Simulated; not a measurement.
# Cu2ZnS4, r2SCAN: a self-consistent calculation at fixed positions

Program: an electronic-structure code (development build), plane waves with its own PAW datasets. The cell is a crystal's, with a point defect. It was generated, and needn't be a real material.

## Input

Lengths are in Å, energies in eV and positions fractional. Keys for the starting density, mixing and convergence are left out.

```yaml
crystal:
  lattice:
    - [0.000664, 5.422077, -0.00148]
    - [5.423797, 0.000664, -0.000723]
    - [2.712953, 2.712848, -5.415215]
  atoms:
    - { symbol: Cu, position: [0.995666, 0.006912, 0.007122] }
    - { symbol: Cu, position: [0.720219, 0.241709, 0.506488] }
    - { symbol: Zn, position: [0.232586, 0.75037, 0.506701] }
    - { symbol: S, position: [0.363307, 0.911664, 0.742135] }
    - { symbol: S, position: [0.112856, 0.126476, 0.248056] }
    - { symbol: S, position: [0.892548, 0.393754, 0.739185] }
    - { symbol: S, position: [0.612986, 0.634733, 0.279122] }
kpoints:
  mp_grid: { grid: [4, 4, 4], shift: [0.0, 0.0, 0.5] }
magnetization:
  spin_polarized: false
scf:
  occupations: { method: fermi_dirac }
  lower_state_search: "off"
hamiltonian:
  pseudopotentials: { kind: paw }
  xc: r2scan
basis:
  ecutwfc: 500
```

## Result

- Free energy: -20211.8075 eV per cell, -2887.4011 eV per atom (its zero depends on the PAW datasets)
- Energy extrapolated to zero smearing: -20211.6953 eV per cell
- Valence electrons: 74
- k-points at the start of the run: 32
- Spin: not polarised

Electrons near each atom are the smooth valence density's integral over a sphere (radii in Å: Cu 1.40, Zn 1.40, S 1.32). The spheres may overlap, only waves up to 11 Å⁻¹ are summed, and the values aren't ionic charges.

| Atom | Electrons |
|---|---|
| Cu 1 | 18.57 |
| Cu 2 | 18.62 |
| Zn 3 | 11.58 |
| S 4 | 5.29 |
| S 5 | 5.21 |
| S 6 | 5.24 |
| S 7 | 5.24 |

Long-wave Fourier components of the smooth valence density, as its integral over the cell times exp(-iG·r), in electrons:

| h k l | d, Å | Re | Im |
|---|---|---|---|
| 0 0 1 | 5.414 | -11.8 | 0.43 |
| 0 1 1 | 4.850 | 17.2 | 4.71 |
| 1 0 1 | 4.849 | 19.7 | -6.91 |
| 0 1 0 | 4.849 | 18.1 | -7.66 |
| 1 0 0 | 4.847 | 15.3 | 6.35 |
| 1 1 1 | 3.835 | -9.04 | -5.40 |
| 1 -1 0 | 3.834 | -9.06 | -2.37 |
| 1 1 2 | 3.130 | 38.9 | 11.8 |
| 1 -1 1 | 3.129 | 39.3 | -8.50 |
| 1 -1 -1 | 3.129 | 36.0 | 16.4 |
| 1 1 0 | 3.129 | 36.7 | -6.74 |
| 1 0 2 | 3.005 | 12.0 | 4.68 |
| 0 1 2 | 3.005 | 13.4 | -8.33 |
| 0 1 -1 | 3.005 | 13.4 | 5.67 |

This state isn't known to be the ground state.
